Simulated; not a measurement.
# FO2La, PBE: a self-consistent calculation at fixed positions

Program: an electronic-structure code (development build), plane waves with its own PAW datasets. The cell is a known structure type with other elements put in, then strained and with its atoms displaced. It was generated, and needn't be a real material.

## Input

Lengths are in Å, energies in eV and positions fractional. Keys for the starting density, mixing and convergence are left out.

```yaml
crystal:
  lattice:
    - [1.663976, 2.92594, 0.075494]
    - [-1.638484, 2.911223, 0.026783]
    - [0.074696, -1.844868, 5.440884]
  atoms:
    - { symbol: F, position: [0.015578, 0.997492, 0.999542] }
    - { symbol: O, position: [0.217323, 0.219639, 0.691466] }
    - { symbol: O, position: [0.762553, 0.79498, 0.31616] }
    - { symbol: La, position: [0.495129, 0.526128, 0.501371] }
kpoints:
  mp_grid: { grid: [6, 6, 4], shift: [0.5, 0.0, 0.0] }
magnetization:
  spin_polarized: false
scf:
  occupations: { method: gaussian, width: 0.0258 }
  lower_state_search: "off"
hamiltonian:
  pseudopotentials: { kind: paw }
  xc: pbe
basis:
  ecutwfc: 420
```

## Result

- Free energy: -8190.2696 eV per cell, -2047.5674 eV per atom (its zero depends on the PAW datasets)
- Energy extrapolated to zero smearing: -8190.2686 eV per cell
- Valence electrons: 30
- k-points at the start of the run: 72
- Spin: not polarised

Electrons near each atom are the smooth valence density's integral over a sphere (radii in Å: F 0.96, O 0.95, La 1.40). The spheres may overlap, only waves up to 11 Å⁻¹ are summed, and the values aren't ionic charges.

| Atom | Electrons |
|---|---|
| F 1 | 6.46 |
| O 2 | 5.65 |
| O 3 | 5.66 |
| La 4 | 8.90 |

Long-wave Fourier components of the smooth valence density, as its integral over the cell times exp(-iG·r), in electrons:

| h k l | d, Å | Re | Im |
|---|---|---|---|
| 0 0 1 | 5.471 | -5.38 | 0.18 |
| 1 0 0 | 2.861 | 2.69 | -0.54 |
| 1 1 -1 | 2.854 | 1.65 | 0.01 |
| 0 1 0 | 2.817 | 3.65 | 0.59 |
| 1 1 0 | 2.780 | 0.85 | -1.03 |
| 0 0 2 | 2.735 | 2.93 | 0.25 |
| 0 1 -1 | 2.710 | 0.24 | -0.29 |
| 1 0 -1 | 2.684 | 0.42 | -1.07 |
| 1 0 1 | 2.409 | 13.7 | -0.14 |
| 0 1 1 | 2.339 | 12.8 | -0.73 |
| 1 1 -2 | 2.338 | 13.6 | -0.24 |
| 1 1 1 | 2.220 | 7.11 | -0.07 |
| 0 1 -2 | 2.167 | 5.85 | 0.33 |
| 1 0 -2 | 2.121 | 6.30 | -0.07 |

This state isn't known to be the ground state.
